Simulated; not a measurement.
# O4Na2Mn2, revPBE: a self-consistent calculation at fixed positions

Program: an electronic-structure code (development build), plane waves with its own PAW datasets. The cell is strained, with displaced atoms. It was generated, and needn't be a real material.

## Input

Lengths are in Å, energies in eV and positions fractional. Keys for the starting density, mixing and convergence are left out.

```yaml
crystal:
  lattice:
    - [4.696402, -0.095104, -0.090405]
    - [-0.056863, 2.825442, 0.077365]
    - [-0.119593, 0.171168, 6.178147]
  atoms:
    - { symbol: O, position: [0.257133, 0.749461, 0.859492] }
    - { symbol: O, position: [0.744943, 0.245941, 0.13316] }
    - { symbol: Na, position: [0.236456, 0.234234, 0.122254] }
    - { symbol: Na, position: [0.761794, 0.755201, 0.880058] }
    - { symbol: Mn, position: [0.251548, 0.246507, 0.609942] }
    - { symbol: Mn, position: [0.757774, 0.73827, 0.376909] }
    - { symbol: O, position: [0.255197, 0.731976, 0.386539] }
    - { symbol: O, position: [0.742414, 0.264945, 0.622171] }
kpoints:
  mp_grid: { grid: [4, 6, 3], shift: [0.0, 0.5, 0.5] }
magnetization:
  spin_polarized: false
scf:
  occupations: { method: fermi_dirac }
  lower_state_search: "off"
hamiltonian:
  pseudopotentials: { kind: paw }
  xc: revpbe
basis:
  ecutwfc: 420
```

## Result

- Free energy: -13054.4160 eV per cell, -1631.8020 eV per atom (its zero depends on the PAW datasets)
- Energy extrapolated to zero smearing: -13054.2197 eV per cell
- Valence electrons: 72
- k-points at the start of the run: 36
- Spin: not polarised

Electrons near each atom are the smooth valence density's integral over a sphere (radii in Å: O 0.95, Na 1.40, Mn 1.40). The spheres may overlap, only waves up to 11 Å⁻¹ are summed, and the values aren't ionic charges.

| Atom | Electrons |
|---|---|
| O 1 | 5.61 |
| O 2 | 5.63 |
| Na 3 | 8.86 |
| Na 4 | 8.95 |
| Mn 5 | 14.74 |
| Mn 6 | 14.59 |
| O 7 | 5.66 |
| O 8 | 5.62 |

Long-wave Fourier components of the smooth valence density, as the integral over the cell of the density times exp(-iG·r), in electrons:

| h k l | d, Å | Re | Im |
|---|---|---|---|
| 0 0 1 | 6.168 | -9.00 | -0.49 |
| 1 0 0 | 4.691 | 0.88 | 0.01 |
| 1 0 -1 | 3.802 | -5.83 | 1.73 |
| 1 0 1 | 3.669 | 6.76 | 0.43 |
| 0 0 2 | 3.084 | 2.31 | 0.09 |
| 0 1 0 | 2.821 | -0.45 | 0.00 |
| 1 0 -2 | 2.622 | 15.2 | -1.95 |
| 0 1 1 | 2.619 | 4.72 | 0.61 |
| 1 0 2 | 2.534 | -14.9 | -0.92 |
| 0 1 -1 | 2.514 | -1.41 | 0.07 |
| 1 -1 0 | 2.460 | 14.9 | -1.56 |
| 1 1 0 | 2.377 | -14.6 | -0.60 |
| 2 0 0 | 2.346 | -43.5 | 0.88 |
| 1 -1 -1 | 2.339 | -3.83 | 1.61 |

This state isn't known to be the ground state. Spin polarisation was switched off, and a magnetic state may lie much lower.
